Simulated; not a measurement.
# Tl5ClNi, LDA with spin-orbit coupling: a self-consistent calculation at fixed positions

Program: an electronic-structure code (development build), plane waves with its own PAW datasets. The cell is a known structure type with other elements put in, then strained and with its atoms displaced. It was generated, and needn't be a real material.

## Input

Lengths are in Å, energies in eV and positions fractional. Keys for the starting density, mixing and convergence are left out.

```yaml
crystal:
  lattice:
    - [4.852092, 0.044966, 0.000433]
    - [0.044966, 4.832077, 0.018299]
    - [0.000693, 0.029297, 7.797681]
  atoms:
    - { symbol: Tl, position: [0.983015, 0.484551, 0.321541] }
    - { symbol: Tl, position: [0.500982, 0.017436, 0.317197] }
    - { symbol: Tl, position: [0.999594, 0.477365, 0.686689] }
    - { symbol: Tl, position: [0.507689, 0.995127, 0.686979] }
    - { symbol: Tl, position: [0.505405, 0.519224, 0.00324] }
    - { symbol: Cl, position: [0.008987, 0.979984, 0.003637] }
    - { symbol: Ni, position: [0.000366, 0.002409, 0.499967], spin: 2, spin_axis: [9.0e-05, 0.00376, 0.99999] }
kpoints:
  mp_grid: { grid: [4, 4, 3], shift: [0.0, 0.5, 0.0] }
magnetization:
  noncollinear: true
  spin_orbit: true
scf:
  occupations: { method: fermi_dirac }
hamiltonian:
  pseudopotentials: { kind: paw_fr }
  xc: lda
basis:
  ecutwfc: 420
```

## Result

- Free energy: -62721.1736 eV per cell, -8960.1677 eV per atom (its zero depends on the PAW datasets)
- Energy extrapolated to zero smearing: -62721.1108 eV per cell
- Valence electrons: 90
- k-points at the start of the run: 48
- Spin: spinor wavefunctions, with every site's spin moment under 0.01 μB

Electrons near each atom are the smooth valence density's integral over a sphere (radii in Å: Tl 1.40, Cl 1.28, Ni 1.38). The spheres may overlap, only waves up to 11 Å⁻¹ are summed, and the values aren't ionic charges.

| Atom | Electrons |
|---|---|
| Tl 1 | 11.31 |
| Tl 2 | 11.29 |
| Tl 3 | 11.30 |
| Tl 4 | 11.28 |
| Tl 5 | 11.18 |
| Cl 6 | 6.08 |
| Ni 7 | 17.45 |

Long-wave Fourier components of the smooth valence density, as its integral over the cell times exp(-iG·r), in electrons:

| h k l | d, Å | Re | Im |
|---|---|---|---|
| 0 0 1 | 7.798 | -18.0 | -0.02 |
| 1 0 0 | 4.851 | 11.6 | 1.62 |
| 0 1 0 | 4.831 | 11.8 | -1.51 |
| 0 1 1 | 4.121 | -20.0 | 3.17 |
| 1 0 1 | 4.119 | -19.3 | -0.33 |
| 1 0 -1 | 4.119 | -20.3 | -0.77 |
| 0 1 -1 | 4.093 | -18.5 | 3.04 |
| 0 0 2 | 3.899 | 5.03 | 0.35 |
| 1 1 0 | 3.456 | -4.78 | -2.87 |
| 1 -1 0 | 3.392 | -4.73 | 0.93 |
| 1 1 1 | 3.166 | 8.98 | -0.53 |
| 1 1 -1 | 3.153 | 8.36 | 0.62 |
| 1 -1 -1 | 3.116 | 10.7 | -0.12 |
| 1 -1 1 | 3.104 | 6.26 | -0.94 |

This state isn't known to be the ground state.
